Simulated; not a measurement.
# Cu4Co8Y4, a composed functional: a self-consistent calculation at fixed positions

Program: an electronic-structure code (development build), plane waves with its own PAW datasets. The cell is a known structure type with other elements put in, at an estimated volume. It was generated, and needn't be a real material.

## Input

Lengths are in Å, energies in eV and positions fractional. Keys for the starting density, mixing and convergence are left out.

```yaml
crystal:
  lattice:
    - [12.371742, 0.0, 0.0]
    - [0.0, 3.661219, 0.0]
    - [0.0, 0.0, 5.78519]
  atoms:
    - { symbol: Cu, position: [0.4465, 0.25, 0.3919] }
    - { symbol: Cu, position: [0.0535, 0.75, 0.8919] }
    - { symbol: Cu, position: [0.9465, 0.25, 0.1081] }
    - { symbol: Cu, position: [0.5535, 0.75, 0.6081] }
    - { symbol: Co, position: [0.4623, 0.25, 0.7597] }
    - { symbol: Co, position: [0.0377, 0.75, 0.2597] }
    - { symbol: Co, position: [0.9623, 0.25, 0.7403] }
    - { symbol: Co, position: [0.5377, 0.75, 0.2403] }
    - { symbol: "Y", position: [0.13488, 0.25, 0.4925] }
    - { symbol: "Y", position: [0.36512, 0.75, 0.9925] }
    - { symbol: "Y", position: [0.63488, 0.25, 0.0075] }
    - { symbol: "Y", position: [0.86512, 0.75, 0.5075] }
    - { symbol: Co, position: [0.2934, 0.25, 0.231] }
    - { symbol: Co, position: [0.2066, 0.75, 0.731] }
    - { symbol: Co, position: [0.7934, 0.25, 0.269] }
    - { symbol: Co, position: [0.7066, 0.75, 0.769] }
kpoints:
  mp_grid: { grid: [2, 5, 3], shift: [0.0, 0.0, 0.0] }
magnetization:
  spin_polarized: false
scf:
  occupations: { method: fermi_dirac, width: 0.1423 }
  lower_state_search: "off"
hamiltonian:
  pseudopotentials: { kind: paw }
  xc: { exchange: rpw86, correlation: lyp }
basis:
  ecutwfc: 420
```

## Result

- Free energy: -83367.6413 eV per cell, -5210.4776 eV per atom (its zero depends on the PAW datasets)
- Energy extrapolated to zero smearing: -83366.7977 eV per cell
- Valence electrons: 256
- k-points at the start of the run: 12
- Spin: not polarised

Electrons near each atom are the smooth valence density's integral over a sphere (radii in Å: Cu 1.40, Co 1.39, Y 1.40). The spheres may overlap, only waves up to 11 Å⁻¹ are summed, and the values aren't ionic charges.

| Atom | Electrons |
|---|---|
| Cu 1 | 19.15 |
| Cu 2 | 19.15 |
| Cu 3 | 19.15 |
| Cu 4 | 19.15 |
| Co 5 | 16.97 |
| Co 6 | 16.97 |
| Co 7 | 16.97 |
| Co 8 | 16.97 |
| Y 9 | 9.47 |
| Y 10 | 9.47 |
| Y 11 | 9.47 |
| Y 12 | 9.47 |
| Co 13 | 16.89 |
| Co 14 | 16.89 |
| Co 15 | 16.89 |
| Co 16 | 16.89 |

Long-wave Fourier components of the smooth valence density, as its integral over the cell times exp(-iG·r), in electrons:

| h k l | d, Å | Re | Im |
|---|---|---|---|
| 2 0 0 | 6.186 | 53.1 | 0.00 |
| 1 0 1 | 5.240 | 23.0 | 0.00 |
| 1 0 -1 | 5.240 | 23.0 | 0.00 |
| 2 0 1 | 4.225 | 28.0 | 0.00 |
| 2 0 -1 | 4.225 | -28.0 | 0.00 |
| 3 0 1 | 3.358 | 47.2 | 0.00 |
| 3 0 -1 | 3.358 | 47.2 | 0.00 |
| 2 1 0 | 3.151 | 65.5 | 0.00 |
| 2 -1 0 | 3.151 | -65.5 | 0.00 |
| 0 1 1 | 3.094 | -37.8 | 0.00 |
| 0 1 -1 | 3.094 | 37.8 | 0.00 |
| 4 0 0 | 3.093 | 45.5 | 0.00 |
| 1 1 1 | 3.001 | 24.3 | 0.00 |
| 1 1 -1 | 3.001 | 24.3 | 0.00 |

This state isn't known to be the ground state.
